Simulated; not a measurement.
# SrIr2As2, PBE: a self-consistent calculation at fixed positions

Program: an electronic-structure code (development build), plane waves with its own PAW datasets. The cell is a known structure type with other elements put in, at an estimated volume. It was generated, and needn't be a real material.

## Input

Lengths are in Å, energies in eV and positions fractional. Keys for the starting density, mixing and convergence are left out.

```yaml
crystal:
  lattice:
    - [2.133202, 3.694811, 0.0]
    - [-2.133202, 3.694811, 0.0]
    - [0.0, 0.0, 7.086816]
  atoms:
    - { symbol: Sr, position: [0.0, 0.0, 0.0] }
    - { symbol: Ir, position: [0.3333, 0.3334, 0.6308] }
    - { symbol: Ir, position: [0.6667, 0.6666, 0.3692] }
    - { symbol: As, position: [0.3333, 0.3334, 0.2508] }
    - { symbol: As, position: [0.6667, 0.6666, 0.7492] }
kpoints:
  mp_grid: { grid: [5, 5, 3], shift: [0.0, 0.0, 0.5] }
magnetization:
  spin_polarized: false
scf:
  occupations: { method: fermi_dirac, width: 0.0592 }
  lower_state_search: "off"
hamiltonian:
  pseudopotentials: { kind: paw }
  xc: pbe
basis:
  ecutwfc: 420
```

## Result

- Free energy: -37128.6079 eV per cell, -7425.7216 eV per atom (its zero depends on the PAW datasets)
- Energy extrapolated to zero smearing: -37128.5858 eV per cell
- Valence electrons: 74
- k-points at the start of the run: 24
- Spin: not polarised

Electrons near each atom are the smooth valence density's integral over a sphere (radii in Å: Sr 1.40, Ir 1.40, As 1.40). The spheres may overlap, only waves up to 11 Å⁻¹ are summed, and the values aren't ionic charges.

| Atom | Electrons |
|---|---|
| Sr 1 | 8.12 |
| Ir 2 | 15.76 |
| Ir 3 | 15.76 |
| As 4 | 14.17 |
| As 5 | 14.17 |

Long-wave Fourier components of the smooth valence density, as its integral over the cell times exp(-iG·r), in electrons:

| h k l | d, Å | Re | Im |
|---|---|---|---|
| 0 0 1 | 7.087 | -12.6 | 0.00 |
| 0 1 0 | 3.695 | -17.3 | 0.00 |
| 1 0 0 | 3.695 | -17.3 | 0.00 |
| 1 1 0 | 3.695 | -17.3 | 0.00 |
| 0 0 2 | 3.543 | -18.3 | 0.00 |
| 0 1 1 | 3.276 | 7.78 | 0.00 |
| 0 1 -1 | 3.276 | 17.0 | 0.00 |
| 1 0 1 | 3.276 | 7.77 | 0.00 |
| 1 0 -1 | 3.276 | 17.0 | 0.00 |
| 1 1 1 | 3.276 | 17.0 | 0.00 |
| 1 1 -1 | 3.276 | 7.77 | 0.00 |
| 0 1 2 | 2.557 | -0.88 | 0.00 |
| 0 1 -2 | 2.557 | 27.5 | 0.00 |
| 1 0 2 | 2.557 | -0.89 | 0.00 |

This state isn't known to be the ground state.
